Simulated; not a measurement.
# Zn2NbBi2, r2SCAN: a self-consistent calculation at fixed positions

Program: an electronic-structure code (development build), plane waves with its own PAW datasets. The cell is a known structure type with other elements put in, at an estimated volume. It was generated, and needn't be a real material.

## Input

Lengths are in Å, energies in eV and positions fractional. Keys for the starting density, mixing and convergence are left out.

```yaml
crystal:
  lattice:
    - [0.0, 4.533247, 0.0]
    - [4.533247, 0.0, 0.0]
    - [2.266624, 2.266624, -5.897191]
  atoms:
    - { symbol: Zn, position: [0.3798, 0.3798, 0.2404] }
    - { symbol: Zn, position: [0.6202, 0.6202, 0.7596] }
    - { symbol: Nb, position: [0.0, 0.0, 0.0] }
    - { symbol: Bi, position: [0.75, 0.25, 0.5] }
    - { symbol: Bi, position: [0.25, 0.75, 0.5] }
kpoints:
  mp_grid: { grid: [4, 4, 3], shift: [0.5, 0.5, 0.5] }
magnetization:
  spin_polarized: false
scf:
  occupations: { method: fermi_dirac }
  lower_state_search: "off"
hamiltonian:
  pseudopotentials: { kind: paw }
  xc: r2scan
basis:
  ecutwfc: 500
```

## Result

- Free energy: -36031.5073 eV per cell, -7206.3015 eV per atom (its zero depends on the PAW datasets)
- Energy extrapolated to zero smearing: -36031.3959 eV per cell
- Valence electrons: 67
- k-points at the start of the run: 16
- Spin: not polarised

Electrons near each atom are the smooth valence density's integral over a sphere (radii in Å: Zn 1.40, Nb 1.40, Bi 1.40). The spheres may overlap, only waves up to 11 Å⁻¹ are summed, and the values aren't ionic charges.

| Atom | Electrons |
|---|---|
| Zn 1 | 11.28 |
| Zn 2 | 11.28 |
| Nb 3 | 10.81 |
| Bi 4 | 12.99 |
| Bi 5 | 12.99 |

Long-wave Fourier components of the smooth valence density, as its integral over the cell times exp(-iG·r), in electrons:

| h k l | d, Å | Re | Im |
|---|---|---|---|
| 0 0 1 | 5.897 | -12.7 | 0.00 |
| 1 0 1 | 4.231 | -5.36 | 0.00 |
| 0 1 0 | 4.231 | -5.35 | 0.00 |
| 0 1 1 | 4.231 | -5.36 | 0.00 |
| 1 0 0 | 4.231 | -5.35 | 0.00 |
| 1 1 1 | 3.205 | 7.70 | 0.00 |
| 1 -1 0 | 3.205 | 7.69 | 0.00 |
| 1 0 2 | 2.970 | 17.3 | 0.00 |
| 0 1 2 | 2.970 | 17.3 | 0.00 |
| 0 1 -1 | 2.970 | 17.3 | 0.00 |
| 1 0 -1 | 2.970 | 17.3 | 0.00 |
| 0 0 2 | 2.949 | 5.46 | 0.00 |
| 1 1 0 | 2.816 | 21.9 | 0.00 |
| 1 1 2 | 2.816 | 21.9 | 0.00 |

This state isn't known to be the ground state.
